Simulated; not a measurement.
# La, PBE: a self-consistent calculation at fixed positions

Program: an electronic-structure code (development build), plane waves with its own PAW datasets. The cell is a known structure type with other elements put in, at an estimated volume. It was generated, and needn't be a real material.

## Input

Lengths are in Å, energies in eV and positions fractional. Keys for the starting density, mixing and convergence are left out.

```yaml
crystal:
  lattice:
    - [-2.050921, 2.050921, 2.050921]
    - [2.050921, -2.050921, 2.050921]
    - [2.050921, 2.050921, -2.050921]
  atoms:
    - { symbol: La, position: [0.0, 0.0, 0.0] }
kpoints:
  mp_grid: { grid: [6, 6, 6], shift: [0.5, 0.5, 0.5] }
magnetization:
  spin_polarized: false
scf:
  occupations: { method: gaussian, width: 0.0207 }
  lower_state_search: "off"
hamiltonian:
  pseudopotentials: { kind: paw }
  xc: pbe
basis:
  ecutwfc: 420
```

## Result

- Free energy: -6249.9824 eV per cell, -6249.9824 eV per atom (its zero depends on the PAW datasets)
- Energy extrapolated to zero smearing: -6249.9818 eV per cell
- Valence electrons: 11
- k-points at the start of the run: 14
- Spin: not polarised

Electrons near each atom are the smooth valence density's integral over a sphere (radii in Å: La 1.40). The spheres may overlap, only waves up to 11 Å⁻¹ are summed, and the values aren't ionic charges.

| Atom | Electrons |
|---|---|
| La 1 | 8.32 |

Long-wave Fourier components of the smooth valence density, as its integral over the cell times exp(-iG·r), in electrons:

| h k l | d, Å | Re | Im |
|---|---|---|---|
| 0 0 1 | 2.900 | 3.71 | 0.00 |
| 0 1 0 | 2.900 | 3.71 | 0.00 |
| 0 1 -1 | 2.900 | 3.71 | 0.00 |
| 1 0 0 | 2.900 | 3.71 | 0.00 |
| 1 0 -1 | 2.900 | 3.71 | 0.00 |
| 1 -1 0 | 2.900 | 3.71 | 0.00 |
| 1 1 -1 | 2.051 | 1.60 | 0.00 |
| 1 -1 1 | 2.051 | 1.60 | 0.00 |
| 1 -1 -1 | 2.051 | 1.60 | 0.00 |
| 0 1 1 | 1.675 | 0.50 | 0.00 |
| 0 1 -2 | 1.675 | 0.50 | 0.00 |
| 0 2 -1 | 1.675 | 0.50 | 0.00 |
| 1 0 1 | 1.675 | 0.50 | 0.00 |
| 1 0 -2 | 1.675 | 0.50 | 0.00 |

This state isn't known to be the ground state.
